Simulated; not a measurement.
# Se4In4Br4, a composed functional: a self-consistent calculation at fixed positions

Program: an electronic-structure code (development build), plane waves with its own PAW datasets. The cell is a known structure type with other elements put in, at an estimated volume. It was generated, and needn't be a real material.

## Input

Lengths are in Å, energies in eV and positions fractional. Keys for the starting density, mixing and convergence are left out.

```yaml
crystal:
  lattice:
    - [7.095453, 0.0, 0.0]
    - [0.0, 7.314591, 0.0]
    - [3.362791, 0.0, 7.136887]
  atoms:
    - { symbol: Se, position: [0.7758, 0.1308, 0.4414] }
    - { symbol: Se, position: [0.7242, 0.6308, 0.0586] }
    - { symbol: Se, position: [0.2242, 0.8692, 0.5586] }
    - { symbol: Se, position: [0.2758, 0.3692, 0.9414] }
    - { symbol: In, position: [0.8575, 0.3006, 0.1181] }
    - { symbol: In, position: [0.6425, 0.8006, 0.3819] }
    - { symbol: In, position: [0.1425, 0.6994, 0.8819] }
    - { symbol: In, position: [0.3575, 0.1994, 0.6181] }
    - { symbol: Br, position: [0.767, 0.1026, 0.9163] }
    - { symbol: Br, position: [0.733, 0.6026, 0.5837] }
    - { symbol: Br, position: [0.233, 0.8974, 0.0837] }
    - { symbol: Br, position: [0.267, 0.3974, 0.4163] }
kpoints:
  mp_grid: { grid: [3, 3, 3], shift: [0.5, 0.5, 0.0] }
magnetization:
  spin_polarized: false
scf:
  occupations: { method: fermi_dirac }
  lower_state_search: "off"
hamiltonian:
  pseudopotentials: { kind: paw }
  xc: { exchange: r2scan, correlation: pbe }
basis:
  ecutwfc: 500
```

## Result

- Free energy: -55536.3715 eV per cell, -4628.0310 eV per atom (its zero depends on the PAW datasets)
- Energy extrapolated to zero smearing: -55536.3715 eV per cell
- Valence electrons: 144
- k-points at the start of the run: 10
- Spin: not polarised

Electrons near each atom are the smooth valence density's integral over a sphere (radii in Å: Se 1.40, In 1.40, Br 1.40). The spheres may overlap, only waves up to 11 Å⁻¹ are summed, and the values aren't ionic charges.

| Atom | Electrons |
|---|---|
| Se 1 | 14.98 |
| Se 2 | 14.98 |
| Se 3 | 14.98 |
| Se 4 | 14.98 |
| In 5 | 11.38 |
| In 6 | 11.38 |
| In 7 | 11.38 |
| In 8 | 11.38 |
| Br 9 | 6.16 |
| Br 10 | 6.16 |
| Br 11 | 6.16 |
| Br 12 | 6.16 |

Long-wave Fourier components of the smooth valence density, as the integral over the cell of the density times exp(-iG·r), in electrons:

| h k l | d, Å | Re | Im |
|---|---|---|---|
| 1 0 1 | 6.287 | 46.1 | 0.00 |
| 0 1 1 | 5.108 | -30.2 | 0.00 |
| 0 1 -1 | 5.108 | -30.2 | 0.00 |
| 1 1 0 | 4.824 | -0.14 | 0.00 |
| 1 -1 0 | 4.824 | -0.14 | 0.00 |
| 1 1 1 | 4.768 | -22.0 | 0.00 |
| 1 -1 1 | 4.768 | 22.0 | 0.00 |
| 1 0 -1 | 3.999 | -18.0 | 0.00 |
| 0 2 0 | 3.657 | -27.3 | 0.00 |
| 0 0 2 | 3.568 | 46.4 | 0.00 |
| 1 1 -1 | 3.509 | 8.97 | 0.00 |
| 1 -1 -1 | 3.509 | -8.97 | 0.00 |
| 1 1 2 | 3.445 | -35.7 | 0.00 |
| 1 -1 2 | 3.445 | -35.7 | 0.00 |

This state isn't known to be the ground state.
